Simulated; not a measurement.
# F6KVCs2, r2SCAN: a self-consistent calculation at fixed positions

Program: an electronic-structure code (development build), plane waves with its own PAW datasets. The cell is strained, with displaced atoms. It was generated, and needn't be a real material.

## Input

Lengths are in Å, energies in eV and positions fractional. Keys for the starting density, mixing and convergence are left out.

```yaml
crystal:
  lattice:
    - [-0.019694, 4.552471, 4.542404]
    - [4.494901, -0.009998, 4.532708]
    - [4.471147, 4.519021, 0.013756]
  atoms:
    - { symbol: F, position: [0.785107, 0.225295, 0.210973] }
    - { symbol: F, position: [0.214086, 0.771561, 0.209308] }
    - { symbol: F, position: [0.224564, 0.781434, 0.776667] }
    - { symbol: F, position: [0.783216, 0.211565, 0.784292] }
    - { symbol: F, position: [0.216977, 0.209001, 0.785686] }
    - { symbol: F, position: [0.78804, 0.788563, 0.216057] }
    - { symbol: K, position: [0.489703, 0.496132, 0.514377] }
    - { symbol: V, position: [0.995783, 0.000292, 0.009963] }
    - { symbol: Cs, position: [0.256896, 0.251805, 0.242617] }
    - { symbol: Cs, position: [0.760567, 0.743716, 0.746648] }
kpoints:
  mp_grid: { grid: [4, 4, 4], shift: [0.5, 0.0, 0.0] }
magnetization:
  spin_polarized: false
scf:
  occupations: { method: fermi_dirac }
  lower_state_search: "off"
hamiltonian:
  pseudopotentials: { kind: paw }
  xc: r2scan
basis:
  ecutwfc: 500
```

## Result

- Free energy: -20703.2043 eV per cell, -2070.3204 eV per atom (its zero depends on the PAW datasets)
- Energy extrapolated to zero smearing: -20703.0156 eV per cell
- Valence electrons: 82
- k-points at the start of the run: 32
- Spin: not polarised

Electrons near each atom are the smooth valence density's integral over a sphere (radii in Å: F 0.96, K 1.40, V 1.40, Cs 1.40). The spheres may overlap, only waves up to 11 Å⁻¹ are summed, and the values aren't ionic charges.

| Atom | Electrons |
|---|---|
| F 1 | 6.75 |
| F 2 | 6.75 |
| F 3 | 6.73 |
| F 4 | 6.74 |
| F 5 | 6.75 |
| F 6 | 6.75 |
| K 7 | 7.89 |
| V 8 | 12.94 |
| Cs 9 | 6.69 |
| Cs 10 | 6.69 |

Long-wave Fourier components of the smooth valence density, as its integral over the cell times exp(-iG·r), in electrons:

| h k l | d, Å | Re | Im |
|---|---|---|---|
| 1 0 0 | 5.245 | 12.0 | -0.30 |
| 0 1 0 | 5.230 | 11.3 | -0.09 |
| 1 1 1 | 5.214 | 12.9 | -0.15 |
| 0 0 1 | 5.193 | 12.4 | 0.19 |
| 1 0 1 | 4.540 | 20.3 | -0.81 |
| 1 1 0 | 4.531 | 20.4 | 1.50 |
| 0 1 1 | 4.493 | 19.9 | -0.83 |
| 2 1 1 | 3.216 | 11.9 | -1.29 |
| 1 -1 0 | 3.209 | 10.9 | 0.29 |
| 0 1 -1 | 3.199 | 11.4 | -0.17 |
| 1 2 1 | 3.192 | 11.2 | 1.79 |
| 1 0 -1 | 3.189 | 11.0 | 1.69 |
| 1 1 2 | 3.178 | 11.3 | -2.67 |
| 2 0 1 | 2.746 | 0.53 | -0.63 |

This state isn't known to be the ground state.
